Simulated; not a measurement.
# Sc2Ge2Au2, revPBE: a self-consistent calculation at fixed positions

Program: an electronic-structure code (development build), plane waves with its own PAW datasets. The cell is strained, with displaced atoms. It was generated, and needn't be a real material.

## Input

Lengths are in Å, energies in eV and positions fractional. Keys for the starting density, mixing and convergence are left out.

```yaml
crystal:
  lattice:
    - [2.292821, 3.726678, 0.066647]
    - [-2.263387, 3.709684, 0.17029]
    - [-0.164692, 0.21737, 6.503406]
  atoms:
    - { symbol: Sc, position: [0.982566, 0.942624, 0.992595] }
    - { symbol: Sc, position: [0.042443, 0.975257, 0.510302] }
    - { symbol: Ge, position: [0.3548, 0.322625, 0.28684] }
    - { symbol: Ge, position: [0.698281, 0.628581, 0.819105] }
    - { symbol: Au, position: [0.361144, 0.322311, 0.68055] }
    - { symbol: Au, position: [0.648966, 0.688726, 0.200422] }
kpoints:
  mp_grid: { grid: [5, 5, 3], shift: [0.0, 0.5, 0.5] }
magnetization:
  spin_polarized: false
scf:
  occupations: { method: fermi_dirac, width: 0.1275 }
  lower_state_search: "off"
hamiltonian:
  pseudopotentials: { kind: paw }
  xc: revpbe
basis:
  ecutwfc: 420
```

## Result

- Free energy: -39197.8084 eV per cell, -6532.9681 eV per atom (its zero depends on the PAW datasets)
- Energy extrapolated to zero smearing: -39197.7680 eV per cell
- Valence electrons: 88
- k-points at the start of the run: 38
- Spin: not polarised

Electrons near each atom are the smooth valence density's integral over a sphere (radii in Å: Sc 1.40, Ge 1.40, Au 1.40). The spheres may overlap, only waves up to 11 Å⁻¹ are summed, and the values aren't ionic charges.

| Atom | Electrons |
|---|---|
| Sc 1 | 9.71 |
| Sc 2 | 9.58 |
| Ge 3 | 13.20 |
| Ge 4 | 13.19 |
| Au 5 | 18.06 |
| Au 6 | 18.16 |

Long-wave Fourier components of the smooth valence density, as the integral over the cell of the density times exp(-iG·r), in electrons:

| h k l | d, Å | Re | Im |
|---|---|---|---|
| 0 0 1 | 6.488 | 0.47 | -0.54 |
| 1 0 0 | 3.898 | -12.7 | 1.11 |
| 0 1 0 | 3.863 | -9.24 | 2.37 |
| 1 1 0 | 3.712 | -8.61 | 3.54 |
| 0 1 1 | 3.435 | 4.61 | 13.6 |
| 1 0 -1 | 3.352 | -0.54 | 12.2 |
| 1 0 1 | 3.331 | 3.42 | 19.5 |
| 1 1 1 | 3.317 | -5.32 | -7.77 |
| 0 0 2 | 3.244 | -20.3 | -4.89 |
| 0 1 -1 | 3.215 | -6.82 | 16.5 |
| 1 1 -1 | 3.135 | 1.90 | -12.2 |
| 0 1 2 | 2.582 | 20.9 | 2.93 |
| 1 1 2 | 2.526 | 26.8 | 1.80 |
| 1 0 -2 | 2.502 | 30.0 | -5.04 |

This state isn't known to be the ground state.
